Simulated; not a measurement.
# Bi4Se4, r2SCAN: a self-consistent calculation at fixed positions

Program: an electronic-structure code (development build), plane waves with its own PAW datasets. The cell is a known structure type with other elements put in, at an estimated volume. It was generated, and needn't be a real material.

## Input

Lengths are in Å, energies in eV and positions fractional. Keys for the starting density, mixing and convergence are left out.

```yaml
crystal:
  lattice:
    - [-4.124924, 4.124924, 3.585392]
    - [4.124924, -4.124924, 3.585392]
    - [4.124924, 4.124924, -3.585392]
  atoms:
    - { symbol: Bi, position: [0.25, 0.25, 0.0] }
    - { symbol: Bi, position: [0.75, 0.75, 0.0] }
    - { symbol: Bi, position: [0.75, 0.25, 0.5] }
    - { symbol: Bi, position: [0.25, 0.75, 0.5] }
    - { symbol: Se, position: [0.6784, 0.1784, 0.8568] }
    - { symbol: Se, position: [0.1784, 0.3216, 0.5] }
    - { symbol: Se, position: [0.3216, 0.8216, 0.1432] }
    - { symbol: Se, position: [0.8216, 0.6784, 0.5] }
kpoints:
  mp_grid: { grid: [4, 4, 3], shift: [0.5, 0.5, 0.0] }
magnetization:
  spin_polarized: false
scf:
  occupations: { method: fermi_dirac, width: 0.0714 }
  lower_state_search: "off"
hamiltonian:
  pseudopotentials: { kind: paw }
  xc: r2scan
basis:
  ecutwfc: 500
```

## Result

- Free energy: -71555.7025 eV per cell, -8944.4628 eV per atom (its zero depends on the PAW datasets)
- Energy extrapolated to zero smearing: -71555.6578 eV per cell
- Valence electrons: 124
- k-points at the start of the run: 16
- Spin: not polarised

Electrons near each atom are the smooth valence density's integral over a sphere (radii in Å: Bi 1.40, Se 1.40). The spheres may overlap, only waves up to 11 Å⁻¹ are summed, and the values aren't ionic charges.

| Atom | Electrons |
|---|---|
| Bi 1 | 12.56 |
| Bi 2 | 12.56 |
| Bi 3 | 12.77 |
| Bi 4 | 12.77 |
| Se 5 | 14.94 |
| Se 6 | 14.94 |
| Se 7 | 14.94 |
| Se 8 | 14.94 |

Long-wave Fourier components of the smooth valence density, as the integral over the cell of the density times exp(-iG·r), in electrons:

| h k l | d, Å | Re | Im |
|---|---|---|---|
| 0 0 1 | 5.833 | -10.6 | 0.00 |
| 1 -1 0 | 5.833 | -10.6 | 0.00 |
| 1 -1 1 | 4.125 | 9.13 | 0.00 |
| 1 -1 -1 | 4.125 | 9.13 | 0.00 |
| 1 1 -1 | 3.585 | 11.4 | 0.00 |
| 0 1 1 | 3.281 | 32.5 | 0.00 |
| 0 1 -2 | 3.281 | -32.5 | 0.00 |
| 1 0 1 | 3.281 | -32.5 | 0.00 |
| 1 0 -2 | 3.281 | 32.5 | 0.00 |
| 1 -2 0 | 3.281 | -32.5 | 0.00 |
| 1 -2 1 | 3.281 | 32.5 | 0.00 |
| 2 -1 0 | 3.281 | 32.5 | 0.00 |
| 2 -1 -1 | 3.281 | -32.5 | 0.00 |
| 0 2 -1 | 3.055 | -8.21 | 0.00 |

This state isn't known to be the ground state.
